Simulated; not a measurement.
# Ba2V2O6, r2SCAN: a self-consistent calculation at fixed positions

Program: an electronic-structure code (development build), plane waves with its own PAW datasets. The cell is a known structure type with other elements put in, at an estimated volume. It was generated, and needn't be a real material.

## Input

Lengths are in Å, energies in eV and positions fractional. Keys for the starting density, mixing and convergence are left out.

```yaml
crystal:
  lattice:
    - [-3.99437546, -2.83760847, 2.84411541]
    - [-3.99437546, 2.83760847, -2.84411541]
    - [0.0, 2.83760847, 2.84411541]
  atoms:
    - { symbol: Ba, position: [0.0, 0.0, 0.0], spin: 0.0 }
    - { symbol: Ba, position: [0.5, 0.5, 0.0], spin: 0.0 }
    - { symbol: V, position: [0.005, 0.495, 0.51], spin: 2.0 }
    - { symbol: V, position: [0.505, 0.995, 0.51], spin: -2.0 }
    - { symbol: O, position: [0.245, 0.755, 0.49], spin: 0.0 }
    - { symbol: O, position: [0.745, 0.255, 0.49], spin: 0.0 }
    - { symbol: O, position: [0.242, 0.258, 0.49], spin: 0.0 }
    - { symbol: O, position: [0.742, 0.758, 0.49], spin: 0.0 }
    - { symbol: O, position: [0.495, 0.005, 0.984], spin: 0.0 }
    - { symbol: O, position: [0.995, 0.505, 0.984], spin: 0.0 }
kpoints:
  mp_grid: { grid: [3, 3, 5], shift: [0.0, 0.0, 0.0] }
magnetization:
  spin_polarized: true
scf:
  occupations: { method: cold, width: 0.0276 }
hamiltonian:
  pseudopotentials: { kind: paw }
  xc: r2scan
basis:
  ecutwfc: 500
```

## Result

- Free energy: -21188.3223 eV per cell, -2118.8322 eV per atom (its zero depends on the PAW datasets)
- Energy extrapolated to zero smearing: -21188.3224 eV per cell
- Valence electrons: 82
- k-points at the start of the run: 16
- Spin: collinear
- Total spin moment of the cell: about 2.0 μB

Electrons near each atom are the smooth valence density's integral over a sphere (radii in Å: Ba 1.40, V 1.40, O 0.95). The spheres may overlap, only waves up to 11 Å⁻¹ are summed, and the values aren't ionic charges. The spin moments are the program's own, from other spheres that don't overlap.

| Atom | Electrons | Spin moment, μB |
|---|---|---|
| Ba 1 | 7.42 | 0.00 |
| Ba 2 | 7.42 | 0.00 |
| V 3 | 12.82 | 0.86 |
| V 4 | 12.82 | 0.86 |
| O 5 | 5.71 | -0.04 |
| O 6 | 5.71 | -0.04 |
| O 7 | 5.70 | -0.06 |
| O 8 | 5.70 | -0.06 |
| O 9 | 5.71 | -0.04 |
| O 10 | 5.71 | -0.04 |

Long-wave Fourier components of the smooth valence density, as the integral over the cell of the density times exp(-iG·r), in electrons:

| h k l | d, Å | Re | Im |
|---|---|---|---|
| 0 0 1 | 4.018 | -19.1 | 0.99 |
| 1 -1 0 | 4.018 | -19.2 | 0.99 |
| 1 1 0 | 3.994 | -19.1 | 0.00 |
| 1 -1 1 | 2.844 | 13.1 | -3.79 |
| 1 -1 -1 | 2.838 | 13.1 | 0.00 |
| 1 1 1 | 2.833 | 13.0 | -1.90 |
| 0 2 0 | 2.833 | 13.0 | 1.90 |
| 1 1 -1 | 2.833 | 13.0 | 1.90 |
| 2 0 0 | 2.833 | 13.0 | -1.90 |
| 2 0 1 | 2.317 | 12.1 | 5.03 |
| 0 2 -1 | 2.317 | 12.1 | -5.03 |
| 0 2 1 | 2.313 | 12.2 | 0.00 |
| 2 0 -1 | 2.313 | 12.2 | 0.00 |
| 0 0 2 | 2.009 | 31.2 | 1.35 |

This state isn't known to be the ground state.
